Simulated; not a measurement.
# Sb2Te3, HSE06: a self-consistent calculation at fixed positions

Program: an electronic-structure code (development build), plane waves with its own PAW datasets. The cell is strained, with displaced atoms. It was generated, and needn't be a real material.

## Input

Lengths are in Å, energies in eV and positions fractional. Keys for the starting density, mixing and convergence are left out.

```yaml
crystal:
  lattice:
    - [2.232848, 3.806229, 0.033481]
    - [-2.210963, 3.793594, 0.018876]
    - [0.02748, -2.4613, 10.421312]
  atoms:
    - { symbol: Sb, position: [0.417147, 0.406112, 0.192868] }
    - { symbol: Sb, position: [0.614598, 0.559838, 0.793431] }
    - { symbol: Te, position: [0.835544, 0.775682, 0.367662] }
    - { symbol: Te, position: [0.183671, 0.272353, 0.631175] }
    - { symbol: Te, position: [0.988642, 0.01758, 0.012394] }
kpoints:
  mp_grid: { grid: [3, 3, 1], shift: [0, 0, 0] }
magnetization:
  spin_polarized: false
scf:
  occupations: { method: fermi_dirac }
hamiltonian:
  pseudopotentials: { kind: paw }
  xc: hse06
basis:
  ecutwfc: 420
```

## Result

The hybrid ran on the mesh above. Its free energy and density were then corrected to a 5×5×2 mesh, by adding the change that a PBE run showed between the two meshes.

- Free energy: -33930.6206 eV per cell, -6786.1241 eV per atom (its zero depends on the PAW datasets)
- Valence electrons: 78
- k-points at the start of the run: 5
- Spin: not polarised

Electrons near each atom are the smooth valence density's integral over a sphere (radii in Å: Sb 1.40, Te 1.40). The spheres may overlap, only waves up to 11 Å⁻¹ are summed, and the values aren't ionic charges.

| Atom | Electrons |
|---|---|
| Sb 1 | 12.80 |
| Sb 2 | 12.82 |
| Te 3 | 13.98 |
| Te 4 | 13.99 |
| Te 5 | 14.02 |

Long-wave Fourier components of the smooth valence density, as the integral over the cell of the density times exp(-iG·r), in electrons:

| h k l | d, Å | Re | Im |
|---|---|---|---|
| 0 0 1 | 10.438 | 3.40 | -0.91 |
| 0 0 2 | 5.219 | -8.71 | -3.66 |
| 1 0 0 | 3.823 | 4.58 | 1.86 |
| 0 1 0 | 3.799 | -6.88 | -3.16 |
| 1 1 -1 | 3.766 | 1.95 | -0.23 |
| 1 0 -1 | 3.724 | -4.28 | 2.13 |
| 0 1 -1 | 3.716 | -1.73 | 2.32 |
| 1 1 0 | 3.704 | 1.15 | 3.69 |
| 0 0 3 | 3.479 | 11.2 | -4.34 |
| 1 0 1 | 3.469 | 2.04 | 0.40 |
| 0 1 1 | 3.440 | 11.5 | -6.29 |
| 1 1 -2 | 3.400 | 4.12 | 0.12 |
| 1 1 1 | 3.268 | 47.0 | -4.17 |
| 0 1 -2 | 3.263 | 48.3 | -2.32 |

This state isn't known to be the ground state.
